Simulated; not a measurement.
# TiPtAu2, a composed functional: a self-consistent calculation at fixed positions

Program: an electronic-structure code (development build), plane waves with its own PAW datasets. The cell is a known structure type with other elements put in, then strained and with its atoms displaced. It was generated, and needn't be a real material.

## Input

Lengths are in Å, energies in eV and positions fractional. Keys for the starting density, mixing and convergence are left out.

```yaml
crystal:
  lattice:
    - [-0.003959, 3.082954, 3.099265]
    - [3.094363, -0.002715, 3.098022]
    - [3.095189, 3.082537, -0.003541]
  atoms:
    - { symbol: Ti, position: [0.520477, 0.489795, 0.490664], spin: 1.0 }
    - { symbol: Pt, position: [0.009191, 0.99076, 0.004204] }
    - { symbol: Au, position: [0.239428, 0.256384, 0.261055] }
    - { symbol: Au, position: [0.762658, 0.739244, 0.760577] }
kpoints:
  mp_grid: { grid: [3, 3, 3], shift: [0, 0, 0] }
magnetization:
  spin_polarized: true
scf:
  occupations: { method: cold, width: 0.0141 }
hamiltonian:
  pseudopotentials: { kind: paw }
  xc:
    exchange: pbe
    correlation: pbe
    exx: { coeff: 0.173, omega: 0.232 }
basis:
  ecutwfc: 420
```

## Result

The hybrid ran on the mesh above. Its free energy and density were then corrected to a 5×5×5 mesh, by adding the change that a PBE run showed between the two meshes.

- Free energy: -41327.1653 eV per cell, -10331.7913 eV per atom (its zero depends on the PAW datasets)
- Valence electrons: 68
- k-points at the start of the run: 14
- Spin: collinear
- Total spin moment of the cell: about 0.2 μB

Electrons near each atom are the smooth valence density's integral over a sphere (radii in Å: Ti 1.40, Pt 1.40, Au 1.40). The spheres may overlap, only waves up to 11 Å⁻¹ are summed, and the values aren't ionic charges. The spin moments are the program's own, from other spheres that don't overlap.

| Atom | Electrons | Spin moment, μB |
|---|---|---|
| Ti 1 | 11.02 | 0.34 |
| Pt 2 | 17.28 | -0.04 |
| Au 3 | 18.26 | 0.05 |
| Au 4 | 18.26 | 0.05 |

Long-wave Fourier components of the smooth valence density, as its integral over the cell times exp(-iG·r), in electrons:

| h k l | d, Å | Re | Im |
|---|---|---|---|
| 1 0 0 | 3.575 | 6.34 | 0.33 |
| 0 0 1 | 3.574 | 4.31 | -0.82 |
| 0 1 0 | 3.573 | 2.89 | 0.18 |
| 1 1 1 | 3.568 | 3.86 | -0.26 |
| 1 1 0 | 3.100 | -5.49 | -0.66 |
| 0 1 1 | 3.097 | -5.46 | 2.58 |
| 1 0 1 | 3.084 | -5.38 | 0.33 |
| 1 0 -1 | 2.193 | 28.8 | -0.22 |
| 1 2 1 | 2.189 | 28.9 | -0.22 |
| 0 1 -1 | 2.187 | 28.8 | 1.97 |
| 1 -1 0 | 2.186 | 28.6 | -2.19 |
| 2 1 1 | 2.186 | 28.7 | -2.41 |
| 1 1 2 | 2.184 | 28.6 | -2.18 |
| 1 1 -1 | 1.869 | 1.58 | 0.71 |

This state isn't known to be the ground state.
